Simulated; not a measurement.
# B2Ru3Lu, a composed functional: a self-consistent calculation at fixed positions

Program: an electronic-structure code (development build), plane waves with its own PAW datasets. The cell is a known structure type with other elements put in, at an estimated volume. It was generated, and needn't be a real material.

## Input

Lengths are in Å, energies in eV and positions fractional. Keys for the starting density, mixing and convergence are left out.

```yaml
crystal:
  lattice:
    - [5.436387, 0.0, 0.0]
    - [-2.718193, 4.70805, 0.0]
    - [0.0, 0.0, 3.053545]
  atoms:
    - { symbol: B, position: [0.3333, 0.6667, 0.0] }
    - { symbol: B, position: [0.6666, 0.3333, 0.0] }
    - { symbol: Ru, position: [0.5, 0.0, 0.5] }
    - { symbol: Ru, position: [0.5, 0.5, 0.5] }
    - { symbol: Ru, position: [0.0, 0.5, 0.5] }
    - { symbol: Lu, position: [0.0, 0.0, 0.0] }
kpoints:
  mp_grid: { grid: [2, 2, 4], shift: [0, 0, 0] }
magnetization:
  spin_polarized: false
scf:
  occupations: { method: fermi_dirac }
hamiltonian:
  pseudopotentials: { kind: paw }
  xc: { preset: r2scan0, exx: 0.221 }
basis:
  ecutwfc: 500
```

## Result

The hybrid ran on the mesh above. Its free energy and density were then corrected to a 4×4×6 mesh, by adding the change that an r2SCAN run showed between the two meshes.

- Free energy: -32723.8715 eV per cell, -5453.9786 eV per atom (its zero depends on the PAW datasets)
- Valence electrons: 79
- k-points at the start of the run: 9
- Spin: not polarised

Electrons near each atom are the smooth valence density's integral over a sphere (radii in Å: B 1.15, Ru 1.40, Lu 1.40). The spheres may overlap, only waves up to 11 Å⁻¹ are summed, and the values aren't ionic charges.

| Atom | Electrons |
|---|---|
| B 1 | 3.13 |
| B 2 | 3.13 |
| Ru 3 | 15.59 |
| Ru 4 | 15.59 |
| Ru 5 | 15.59 |
| Lu 6 | 22.83 |

Long-wave Fourier components of the smooth valence density, as its integral over the cell times exp(-iG·r), in electrons:

| h k l | d, Å | Re | Im |
|---|---|---|---|
| 0 1 0 | 4.708 | 5.84 | 0.00 |
| 1 0 0 | 4.708 | 5.84 | 0.00 |
| 1 -1 0 | 4.708 | 5.84 | 0.00 |
| 0 0 1 | 3.054 | -9.32 | 0.00 |
| 1 1 0 | 2.718 | 9.45 | 0.00 |
| 1 -2 0 | 2.718 | 9.45 | 0.00 |
| 2 -1 0 | 2.718 | 9.45 | 0.00 |
| 0 1 1 | 2.562 | 22.7 | 0.00 |
| 0 1 -1 | 2.562 | 22.7 | 0.00 |
| 1 0 1 | 2.562 | 22.7 | 0.00 |
| 1 0 -1 | 2.562 | 22.7 | 0.00 |
| 1 -1 1 | 2.562 | 22.7 | 0.00 |
| 1 -1 -1 | 2.562 | 22.7 | 0.00 |
| 0 2 0 | 2.354 | 35.6 | 0.00 |

This state isn't known to be the ground state.
